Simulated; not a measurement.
# Cl6Si2, a composed functional: a self-consistent calculation at fixed positions

Program: an electronic-structure code (development build), plane waves with its own PAW datasets. The cell is a known structure type with other elements put in, then strained and with its atoms displaced. It was generated, and needn't be a real material.

## Input

Lengths are in Å, energies in eV and positions fractional. Keys for the starting density, mixing and convergence are left out.

```yaml
crystal:
  lattice:
    - [2.981773, 5.301938, 0.173621]
    - [3.247542, -5.456046, -0.115376]
    - [2.173185, -0.235184, -6.80864]
  atoms:
    - { symbol: Cl, position: [0.752996, 0.705018, 0.734866] }
    - { symbol: Cl, position: [0.23722, 0.253972, 0.254179] }
    - { symbol: Cl, position: [0.481385, 0.157295, 0.748018] }
    - { symbol: Cl, position: [0.900581, 0.58827, 0.212706] }
    - { symbol: Cl, position: [0.624206, 0.899803, 0.188357] }
    - { symbol: Cl, position: [0.091782, 0.417339, 0.774823] }
    - { symbol: Si, position: [0.425082, 0.40193, 0.685913] }
    - { symbol: Si, position: [0.547322, 0.494704, 0.355977] }
kpoints:
  mp_grid: { grid: [2, 2, 2], shift: [0, 0, 0] }
magnetization:
  spin_polarized: false
scf:
  occupations: { method: fermi_dirac }
hamiltonian:
  pseudopotentials: { kind: paw }
  xc: { preset: r2scan0, exx: 0.12 }
basis:
  ecutwfc: 500
```

## Result

The hybrid ran on the mesh above. Its free energy and density were then corrected to a 4×4×3 mesh, by adding the change that an r2SCAN run showed between the two meshes.

- Free energy: -7786.3350 eV per cell, -973.2919 eV per atom (its zero depends on the PAW datasets)
- Valence electrons: 50
- k-points at the start of the run: 8
- Spin: not polarised

Electrons near each atom are the smooth valence density's integral over a sphere (radii in Å: Cl 1.28, Si 1.40). The spheres may overlap, only waves up to 11 Å⁻¹ are summed, and the values aren't ionic charges.

| Atom | Electrons |
|---|---|
| Cl 1 | 6.29 |
| Cl 2 | 6.28 |
| Cl 3 | 6.56 |
| Cl 4 | 6.30 |
| Cl 5 | 6.18 |
| Cl 6 | 6.23 |
| Si 7 | 4.82 |
| Si 8 | 3.85 |

Long-wave Fourier components of the smooth valence density, as its integral over the cell times exp(-iG·r), in electrons:

| h k l | d, Å | Re | Im |
|---|---|---|---|
| 0 0 1 | 6.821 | 0.87 | 0.71 |
| 1 -1 0 | 5.368 | 7.69 | -1.72 |
| 0 1 0 | 5.274 | -8.13 | -2.72 |
| 1 0 0 | 5.137 | -4.21 | 3.20 |
| 0 1 1 | 4.908 | 5.59 | -0.96 |
| 1 0 1 | 4.643 | 3.05 | -0.58 |
| 1 -1 -1 | 4.333 | -5.57 | 3.90 |
| 1 -1 1 | 4.112 | -1.47 | 0.53 |
| 1 0 -1 | 3.717 | 1.24 | 2.87 |
| 0 1 -1 | 3.692 | -1.14 | 3.66 |
| 0 0 2 | 3.411 | -23.6 | -3.91 |
| 0 1 2 | 3.332 | 7.44 | 0.38 |
| 1 0 2 | 3.196 | 4.28 | 0.27 |
| 1 -2 0 | 3.110 | -1.51 | 1.88 |

This state isn't known to be the ground state.
